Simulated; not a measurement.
# AuC, r2SCAN: a self-consistent calculation at fixed positions

Program: an electronic-structure code (development build), plane waves with its own PAW datasets. The cell is a crystal's, with a point defect. It was generated, and needn't be a real material.

## Input

Lengths are in Å, energies in eV and positions fractional. Keys for the starting density, mixing and convergence are left out.

```yaml
crystal:
  lattice:
    - [1.577292, 2.705631, -0.018407]
    - [-1.487545, 2.653816, -0.000912]
    - [-0.017085, -0.010892, 3.043062]
  atoms:
    - { symbol: Au, position: [0.985994, 0.007738, 0.021459] }
    - { symbol: C, position: [0.654694, 0.646972, 0.510498] }
kpoints:
  mp_grid: { grid: [7, 7, 6], shift: [0.0, 0.0, 0.5] }
magnetization:
  spin_polarized: false
scf:
  occupations: { method: gaussian, width: 0.0259 }
  lower_state_search: "off"
hamiltonian:
  pseudopotentials: { kind: paw }
  xc: r2scan
basis:
  ecutwfc: 500
```

## Result

- Free energy: -13410.5313 eV per cell, -6705.2656 eV per atom (its zero depends on the PAW datasets)
- Energy extrapolated to zero smearing: -13410.5310 eV per cell
- Valence electrons: 23
- k-points at the start of the run: 147
- Spin: not polarised

Electrons near each atom are the smooth valence density's integral over a sphere (radii in Å: Au 1.40, C 1.06). The spheres may overlap, only waves up to 11 Å⁻¹ are summed, and the values aren't ionic charges.

| Atom | Electrons |
|---|---|
| Au 1 | 17.99 |
| C 2 | 3.47 |

Long-wave Fourier components of the smooth valence density, as its integral over the cell times exp(-iG·r), in electrons:

| h k l | d, Å | Re | Im |
|---|---|---|---|
| 0 0 1 | 3.043 | 9.43 | -1.44 |
| 1 0 0 | 2.699 | 9.38 | 2.55 |
| 1 1 0 | 2.679 | 9.81 | -1.43 |
| 0 1 0 | 2.622 | 9.09 | 0.99 |
| 1 0 -1 | 2.033 | 7.80 | 0.72 |
| 1 1 -1 | 2.018 | 7.35 | 2.33 |
| 1 0 1 | 2.006 | 7.66 | -1.28 |
| 1 1 1 | 2.004 | 7.50 | 0.33 |
| 0 1 1 | 1.992 | 7.49 | -2.20 |
| 0 1 -1 | 1.980 | 7.62 | -0.21 |
| 2 1 0 | 1.566 | 4.66 | 0.67 |
| 1 -1 0 | 1.532 | 4.40 | 0.53 |
| 0 0 2 | 1.521 | 4.23 | -1.12 |
| 1 2 0 | 1.521 | 4.34 | 0.09 |

This state isn't known to be the ground state.
